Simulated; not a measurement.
# Sb4Br4S4, PBE: a self-consistent calculation at fixed positions

Program: an electronic-structure code (development build), plane waves with its own PAW datasets. The cell is strained, with displaced atoms. It was generated, and needn't be a real material.

## Input

Lengths are in Å, energies in eV and positions fractional. Keys for the starting density, mixing and convergence are left out.

```yaml
crystal:
  lattice:
    - [8.273804, -0.1679, -0.036739]
    - [-0.199, 9.56926, -0.22046]
    - [-0.017658, -0.0894, 3.872561]
  atoms:
    - { symbol: Sb, position: [0.124287, 0.157376, 0.305178] }
    - { symbol: Sb, position: [0.897098, 0.86556, 0.752789] }
    - { symbol: Sb, position: [0.599428, 0.342339, 0.226769] }
    - { symbol: Sb, position: [0.337458, 0.61579, 0.714777] }
    - { symbol: Br, position: [0.509522, 0.825162, 0.270175] }
    - { symbol: Br, position: [0.458885, 0.198978, 0.714338] }
    - { symbol: Br, position: [0.988697, 0.696601, 0.240302] }
    - { symbol: Br, position: [0.986383, 0.330305, 0.694993] }
    - { symbol: S, position: [0.784736, 0.037946, 0.244563] }
    - { symbol: S, position: [0.192014, 0.977877, 0.737038] }
    - { symbol: S, position: [0.334852, 0.449942, 0.271419] }
    - { symbol: S, position: [0.67114, 0.551611, 0.882574] }
kpoints:
  mp_grid: { grid: [2, 2, 5], shift: [0.5, 0.5, 0.5] }
magnetization:
  spin_polarized: false
scf:
  occupations: { method: fermi_dirac }
  lower_state_search: "off"
hamiltonian:
  pseudopotentials: { kind: paw }
  xc: pbe
basis:
  ecutwfc: 420
```

## Result

- Free energy: -40680.2720 eV per cell, -3390.0227 eV per atom (its zero depends on the PAW datasets)
- Energy extrapolated to zero smearing: -40680.2691 eV per cell
- Valence electrons: 112
- k-points at the start of the run: 10
- Spin: not polarised

Electrons near each atom are the smooth valence density's integral over a sphere (radii in Å: Sb 1.40, Br 1.40, S 1.32). The spheres may overlap, only waves up to 11 Å⁻¹ are summed, and the values aren't ionic charges.

| Atom | Electrons |
|---|---|
| Sb 1 | 12.94 |
| Sb 2 | 12.94 |
| Sb 3 | 13.04 |
| Sb 4 | 12.95 |
| Br 5 | 6.00 |
| Br 6 | 6.19 |
| Br 7 | 6.15 |
| Br 8 | 6.13 |
| S 9 | 5.16 |
| S 10 | 5.27 |
| S 11 | 5.52 |
| S 12 | 5.17 |

Long-wave Fourier components of the smooth valence density, as its integral over the cell times exp(-iG·r), in electrons:

| h k l | d, Å | Re | Im |
|---|---|---|---|
| 0 1 0 | 9.556 | -1.02 | -3.96 |
| 1 0 0 | 8.268 | 0.33 | -4.84 |
| 1 -1 0 | 6.385 | 23.4 | -1.17 |
| 1 1 0 | 6.128 | 18.6 | 8.18 |
| 0 2 0 | 4.778 | -7.58 | 1.33 |
| 1 -2 0 | 4.213 | 20.8 | -0.01 |
| 2 0 0 | 4.134 | 7.89 | 1.06 |
| 1 2 0 | 4.064 | -24.4 | -2.14 |
| 0 0 1 | 3.869 | -4.70 | -1.05 |
| 2 -1 0 | 3.853 | 26.7 | 1.28 |
| 2 1 0 | 3.738 | -24.2 | -4.48 |
| 0 1 -1 | 3.646 | 16.8 | 3.24 |
| 0 1 1 | 3.530 | -22.4 | 2.48 |
| 1 0 -1 | 3.519 | -7.07 | 2.83 |

This state isn't known to be the ground state.
